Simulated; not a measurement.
# B4Ru6Sm2, PBE: a self-consistent calculation at fixed positions

Program: an electronic-structure code (development build), plane waves with its own PAW datasets. The cell is strained, with displaced atoms. It was generated, and needn't be a real material.

## Input

Lengths are in Å, energies in eV and positions fractional. Keys for the starting density, mixing and convergence are left out.

```yaml
crystal:
  lattice:
    - [5.659915, 0.047895, -0.099133]
    - [-2.842146, 4.501341, 3.036454]
    - [-0.107334, -0.121917, 6.168806]
  atoms:
    - { symbol: B, position: [0.327484, 0.655813, 0.181846] }
    - { symbol: B, position: [0.327676, 0.63483, 0.680868] }
    - { symbol: B, position: [0.660423, 0.322406, 0.336839] }
    - { symbol: B, position: [0.665734, 0.334898, 0.822918] }
    - { symbol: Ru, position: [0.507829, 0.013488, 0.252727] }
    - { symbol: Ru, position: [0.495061, 0.004582, 0.765056] }
    - { symbol: Ru, position: [0.509502, 0.513594, 0.000751] }
    - { symbol: Ru, position: [0.509562, 0.508066, 0.49129] }
    - { symbol: Ru, position: [0.980247, 0.492594, 0.994519] }
    - { symbol: Ru, position: [0.005782, 0.504971, 0.506807] }
    - { symbol: Sm, position: [0.004297, 0.02385, 0.99642] }
    - { symbol: Sm, position: [0.00893, 0.012637, 0.492775] }
kpoints:
  mp_grid: { grid: [4, 4, 4], shift: [0.0, 0.5, 0.0] }
magnetization:
  spin_polarized: false
scf:
  occupations: { method: fermi_dirac }
  lower_state_search: "off"
hamiltonian:
  pseudopotentials: { kind: paw }
  xc: pbe
basis:
  ecutwfc: 420
```

## Result

- Free energy: -52380.7158 eV per cell, -4365.0596 eV per atom (its zero depends on the PAW datasets)
- Energy extrapolated to zero smearing: -52380.0161 eV per cell
- Valence electrons: 140
- k-points at the start of the run: 32
- Spin: not polarised

Electrons near each atom are the smooth valence density's integral over a sphere (radii in Å: B 1.15, Ru 1.40, Sm 1.40). The spheres may overlap, only waves up to 11 Å⁻¹ are summed, and the values aren't ionic charges.

| Atom | Electrons |
|---|---|
| B 1 | 3.06 |
| B 2 | 3.07 |
| B 3 | 3.18 |
| B 4 | 3.27 |
| Ru 5 | 15.57 |
| Ru 6 | 15.52 |
| Ru 7 | 15.47 |
| Ru 8 | 15.54 |
| Ru 9 | 15.44 |
| Ru 10 | 15.46 |
| Sm 11 | 13.84 |
| Sm 12 | 13.83 |

Long-wave Fourier components of the smooth valence density, as its integral over the cell times exp(-iG·r), in electrons:

| h k l | d, Å | Re | Im |
|---|---|---|---|
| 0 0 1 | 5.213 | 0.88 | -0.02 |
| 0 1 1 | 5.020 | 0.56 | -2.15 |
| 1 0 0 | 4.850 | -6.03 | 1.80 |
| 1 -1 0 | 4.779 | -5.68 | 0.02 |
| 0 1 0 | 4.583 | -6.43 | -3.06 |
| 1 -1 -1 | 4.240 | -1.28 | 2.18 |
| 1 0 1 | 4.098 | -0.06 | 3.56 |
| 1 0 -1 | 3.177 | -1.49 | 0.57 |
| 0 1 2 | 3.081 | -35.3 | 2.97 |
| 1 -1 1 | 3.078 | -0.52 | -0.94 |
| 1 -2 -1 | 3.052 | -0.88 | -0.12 |
| 1 1 1 | 3.032 | 0.43 | -4.79 |
| 2 -1 0 | 2.828 | 2.83 | 0.56 |
| 0 1 -1 | 2.783 | 1.08 | -0.23 |

This state isn't known to be the ground state.
